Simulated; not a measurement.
# SmTl3, PBE: a self-consistent calculation at fixed positions

Program: an electronic-structure code (development build), plane waves with its own PAW datasets. The cell is a known structure type with other elements put in, at an estimated volume. It was generated, and needn't be a real material.

## Input

Lengths are in Å, energies in eV and positions fractional. Keys for the starting density, mixing and convergence are left out.

```yaml
crystal:
  lattice:
    - [4.750689, 0.0, 0.0]
    - [0.0, 4.750689, 0.0]
    - [0.0, 0.0, 4.750689]
  atoms:
    - { symbol: Sm, position: [0.0, 0.0, 0.0] }
    - { symbol: Tl, position: [0.0, 0.5, 0.5] }
    - { symbol: Tl, position: [0.5, 0.0, 0.5] }
    - { symbol: Tl, position: [0.5, 0.5, 0.0] }
kpoints:
  mp_grid: { grid: [4, 4, 4], shift: [0.5, 0.5, 0.5] }
magnetization:
  spin_polarized: false
scf:
  occupations: { method: gaussian, width: 0.017 }
  lower_state_search: "off"
hamiltonian:
  pseudopotentials: { kind: paw }
  xc: pbe
basis:
  ecutwfc: 420
```

## Result

- Free energy: -42573.1671 eV per cell, -10643.2918 eV per atom (its zero depends on the PAW datasets)
- Energy extrapolated to zero smearing: -42573.1653 eV per cell
- Valence electrons: 55
- k-points at the start of the run: 4
- Spin: not polarised

Electrons near each atom are the smooth valence density's integral over a sphere (radii in Å: Sm 1.40, Tl 1.40). The spheres may overlap, only waves up to 11 Å⁻¹ are summed, and the values aren't ionic charges.

| Atom | Electrons |
|---|---|
| Sm 1 | 13.71 |
| Tl 2 | 11.33 |
| Tl 3 | 11.33 |
| Tl 4 | 11.33 |

Long-wave Fourier components of the smooth valence density, as its integral over the cell times exp(-iG·r), in electrons:

| h k l | d, Å | Re | Im |
|---|---|---|---|
| 0 0 1 | 4.751 | 2.22 | 0.00 |
| 0 1 0 | 4.751 | 2.22 | 0.00 |
| 1 0 0 | 4.751 | 2.22 | 0.00 |
| 0 1 1 | 3.359 | 1.77 | 0.00 |
| 0 1 -1 | 3.359 | 1.77 | 0.00 |
| 1 0 1 | 3.359 | 1.77 | 0.00 |
| 1 0 -1 | 3.359 | 1.77 | 0.00 |
| 1 1 0 | 3.359 | 1.77 | 0.00 |
| 1 -1 0 | 3.359 | 1.77 | 0.00 |
| 1 1 1 | 2.743 | 26.5 | 0.00 |
| 1 1 -1 | 2.743 | 26.5 | 0.00 |
| 1 -1 1 | 2.743 | 26.5 | 0.00 |
| 1 -1 -1 | 2.743 | 26.5 | 0.00 |
| 0 0 2 | 2.375 | 21.9 | 0.00 |

This state isn't known to be the ground state.
